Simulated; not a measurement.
# Pb2Cr4Te8, a composed functional: a self-consistent calculation at fixed positions

Program: an electronic-structure code (development build), plane waves with its own PAW datasets. The cell is a known structure type with other elements put in, then strained and with its atoms displaced. It was generated, and needn't be a real material.

## Input

Lengths are in Å, energies in eV and positions fractional. Keys for the starting density, mixing and convergence are left out.

```yaml
crystal:
  lattice:
    - [0.033582, 5.704185, 5.575509]
    - [5.695664, -0.029629, 5.63872]
    - [5.697408, 5.76914, -0.031373]
  atoms:
    - { symbol: Pb, position: [0.128248, 0.164394, 0.129969] }
    - { symbol: Pb, position: [0.892945, 0.884478, 0.889757] }
    - { symbol: Cr, position: [0.484169, 0.55299, 0.488333] }
    - { symbol: Cr, position: [0.041242, 0.514315, 0.45883] }
    - { symbol: Cr, position: [0.451858, 0.53417, 0.016847] }
    - { symbol: Cr, position: [0.486454, 0.978176, 0.536993] }
    - { symbol: Te, position: [0.242092, 0.299936, 0.269873] }
    - { symbol: Te, position: [0.285883, 0.734872, 0.70553] }
    - { symbol: Te, position: [0.259376, 0.252931, 0.71489] }
    - { symbol: Te, position: [0.736759, 0.275255, 0.778073] }
    - { symbol: Te, position: [0.699937, 0.308775, 0.280387] }
    - { symbol: Te, position: [0.723593, 0.742267, 0.737826] }
    - { symbol: Te, position: [0.263319, 0.697506, 0.258951] }
    - { symbol: Te, position: [0.739172, 0.779223, 0.292624] }
kpoints:
  mp_grid: { grid: [3, 3, 3], shift: [0.5, 0.0, 0.5] }
magnetization:
  spin_polarized: false
scf:
  occupations: { method: fermi_dirac }
  lower_state_search: "off"
hamiltonian:
  pseudopotentials: { kind: paw }
  xc: { exchange: pbe, correlation: vwn5 }
basis:
  ecutwfc: 420
```

## Result

- Free energy: -93932.0588 eV per cell, -6709.4328 eV per atom (its zero depends on the PAW datasets)
- Energy extrapolated to zero smearing: -93931.6920 eV per cell
- Valence electrons: 212
- k-points at the start of the run: 14
- Spin: not polarised

Electrons near each atom are the smooth valence density's integral over a sphere (radii in Å: Pb 1.40, Cr 1.40, Te 1.40). The spheres may overlap, only waves up to 11 Å⁻¹ are summed, and the values aren't ionic charges.

| Atom | Electrons |
|---|---|
| Pb 1 | 12.26 |
| Pb 2 | 12.34 |
| Cr 3 | 13.56 |
| Cr 4 | 13.78 |
| Cr 5 | 13.54 |
| Cr 6 | 13.47 |
| Te 7 | 14.53 |
| Te 8 | 14.51 |
| Te 9 | 14.25 |
| Te 10 | 14.24 |
| Te 11 | 14.23 |
| Te 12 | 14.23 |
| Te 13 | 14.52 |
| Te 14 | 14.33 |

Long-wave Fourier components of the smooth valence density, as its integral over the cell times exp(-iG·r), in electrons:

| h k l | d, Å | Re | Im |
|---|---|---|---|
| 0 0 1 | 6.600 | -21.9 | -3.92 |
| 0 1 0 | 6.598 | -25.4 | 8.12 |
| 1 1 1 | 6.553 | 26.3 | 3.96 |
| 1 0 0 | 6.501 | -20.8 | -11.0 |
| 1 0 1 | 5.751 | 1.67 | 0.47 |
| 0 1 1 | 5.680 | 0.24 | 6.60 |
| 1 1 0 | 5.622 | -0.04 | 2.97 |
| 0 1 -1 | 4.054 | 18.8 | -22.4 |
| 1 1 2 | 4.054 | -19.8 | 3.83 |
| 1 -1 0 | 4.028 | 19.8 | 20.3 |
| 1 2 1 | 4.007 | -19.6 | 14.8 |
| 2 1 1 | 3.987 | -19.0 | 2.60 |
| 1 0 -1 | 3.984 | 24.1 | 9.81 |
| 1 0 2 | 3.477 | -38.7 | 5.47 |

This state isn't known to be the ground state.
